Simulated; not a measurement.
# V2Cl2O2, a composed functional: a self-consistent calculation at fixed positions

Program: an electronic-structure code (development build), plane waves with its own PAW datasets. The cell matches entry 2106692 of the Crystallography Open Database, at 0.994 times its volume per atom.

## Input

Lengths are in Å, energies in eV and positions fractional. Keys for the starting density, mixing and convergence are left out.

```yaml
crystal:
  lattice:
    - [3.77253, 0.0, 0.0]
    - [0.0, 3.293478, 0.0]
    - [0.0, 0.0, 7.894368]
  atoms:
    - { symbol: V, position: [0.0, 0.5, 0.1148] }
    - { symbol: V, position: [0.5, 0.0, 0.8852] }
    - { symbol: Cl, position: [0.0, 0.0, 0.3279] }
    - { symbol: Cl, position: [0.5, 0.5, 0.6721] }
    - { symbol: O, position: [0.0, 0.0, 0.9542] }
    - { symbol: O, position: [0.5, 0.5, 0.0458] }
kpoints:
  mp_grid: { grid: [5, 6, 3], shift: [0.0, 0.0, 0.5] }
magnetization:
  spin_polarized: false
scf:
  occupations: { method: fermi_dirac, width: 0.0246 }
  lower_state_search: "off"
hamiltonian:
  pseudopotentials: { kind: paw }
  xc: { exchange: { slater: 0.88, rpbe: 0.12 }, correlation: pbe }
basis:
  ecutwfc: 420
```

## Result

- Free energy: -8862.0954 eV per cell, -1477.0159 eV per atom (its zero depends on the PAW datasets)
- Energy extrapolated to zero smearing: -8862.0842 eV per cell
- Valence electrons: 52
- k-points at the start of the run: 24
- Spin: not polarised

Electrons near each atom are the smooth valence density's integral over a sphere (radii in Å: V 1.40, Cl 1.28, O 0.95). The spheres may overlap, only waves up to 11 Å⁻¹ are summed, and the values aren't ionic charges.

| Atom | Electrons |
|---|---|
| V 1 | 12.69 |
| V 2 | 12.69 |
| Cl 3 | 6.19 |
| Cl 4 | 6.19 |
| O 5 | 5.69 |
| O 6 | 5.69 |

Long-wave Fourier components of the smooth valence density, as its integral over the cell times exp(-iG·r), in electrons:

| h k l | d, Å | Re | Im |
|---|---|---|---|
| 0 0 1 | 7.894 | 23.0 | 0.00 |
| 0 0 2 | 3.947 | 5.66 | 0.00 |
| 1 0 1 | 3.404 | 0.00 | -16.2 |
| 1 0 -1 | 3.404 | 0.00 | 16.2 |
| 0 1 1 | 3.040 | 0.00 | 7.27 |
| 0 1 -1 | 3.040 | 0.00 | -7.27 |
| 1 0 2 | 2.727 | 0.00 | -5.91 |
| 1 0 -2 | 2.727 | 0.00 | 5.91 |
| 0 0 3 | 2.631 | 2.46 | 0.00 |
| 0 1 2 | 2.529 | 0.00 | 22.7 |
| 0 1 -2 | 2.529 | 0.00 | -22.7 |
| 1 1 0 | 2.481 | -1.66 | 0.00 |
| 1 -1 0 | 2.481 | -1.66 | 0.00 |
| 1 1 1 | 2.367 | -5.30 | 0.00 |

This state isn't known to be the ground state.
